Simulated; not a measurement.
# Ba2SbNbP6, B3LYP: a self-consistent calculation at fixed positions

Program: an electronic-structure code (development build), plane waves with its own PAW datasets. The cell is a known structure type with other elements put in, at an estimated volume. It was generated, and needn't be a real material.

## Input

Lengths are in Å, energies in eV and positions fractional. Keys for the starting density, mixing and convergence are left out.

```yaml
crystal:
  lattice:
    - [1.926954, 3.343115, 5.42599]
    - [1.926954, -3.343115, 5.42599]
    - [3.854084, 0.0, -5.42599]
  atoms:
    - { symbol: Ba, position: [0.2524, 0.2524, 0.7546] }
    - { symbol: Ba, position: [0.7476, 0.7476, 0.2454] }
    - { symbol: Sb, position: [0.0, 0.0, 0.0] }
    - { symbol: Nb, position: [0.5, 0.5, 0.5] }
    - { symbol: P, position: [0.281, 0.281, 0.356] }
    - { symbol: P, position: [0.719, 0.719, 0.644] }
    - { symbol: P, position: [0.274, 0.758, 0.7323] }
    - { symbol: P, position: [0.242, 0.726, 0.2677] }
    - { symbol: P, position: [0.726, 0.242, 0.2677] }
    - { symbol: P, position: [0.758, 0.274, 0.7323] }
kpoints:
  mp_grid: { grid: [2, 2, 2], shift: [0, 0, 0] }
magnetization:
  spin_polarized: false
scf:
  occupations: { method: fermi_dirac, width: 0.0457 }
hamiltonian:
  pseudopotentials: { kind: paw }
  xc: b3lyp
basis:
  ecutwfc: 420
```

## Result

The hybrid ran on the mesh above. Its free energy and density were then corrected to a 4×4×4 mesh, by adding the change that a BLYP run showed between the two meshes.

- Free energy: -27548.2901 eV per cell, -2754.8290 eV per atom (its zero depends on the PAW datasets)
- Valence electrons: 78
- k-points at the start of the run: 6
- Spin: not polarised

Electrons near each atom are the smooth valence density's integral over a sphere (radii in Å: Ba 1.40, Sb 1.40, Nb 1.40, P 1.39). The spheres may overlap, only waves up to 11 Å⁻¹ are summed, and the values aren't ionic charges.

| Atom | Electrons |
|---|---|
| Ba 1 | 7.44 |
| Ba 2 | 7.44 |
| Sb 3 | 13.22 |
| Nb 4 | 12.99 |
| P 5 | 4.90 |
| P 6 | 4.90 |
| P 7 | 4.84 |
| P 8 | 4.84 |
| P 9 | 4.84 |
| P 10 | 4.84 |

Long-wave Fourier components of the smooth valence density, as its integral over the cell times exp(-iG·r), in electrons:

| h k l | d, Å | Re | Im |
|---|---|---|---|
| 0 1 0 | 5.454 | -0.49 | 0.00 |
| 1 0 0 | 5.454 | -0.49 | 0.00 |
| 0 0 1 | 5.448 | -3.97 | 0.00 |
| 1 1 -1 | 5.426 | -0.64 | 0.00 |
| 0 1 -1 | 4.717 | 15.3 | 0.00 |
| 1 0 -1 | 4.717 | 15.3 | 0.00 |
| 1 1 0 | 4.713 | 16.1 | 0.00 |
| 1 -1 0 | 3.343 | 21.1 | 0.00 |
| 0 1 1 | 3.339 | 22.4 | 0.00 |
| 1 0 1 | 3.339 | 22.4 | 0.00 |
| 1 2 -1 | 3.329 | 21.1 | 0.00 |
| 2 1 -1 | 3.329 | 21.1 | 0.00 |
| 1 1 -2 | 3.328 | 19.6 | 0.00 |
| 1 -1 1 | 2.849 | 0.82 | 0.00 |

This state isn't known to be the ground state.
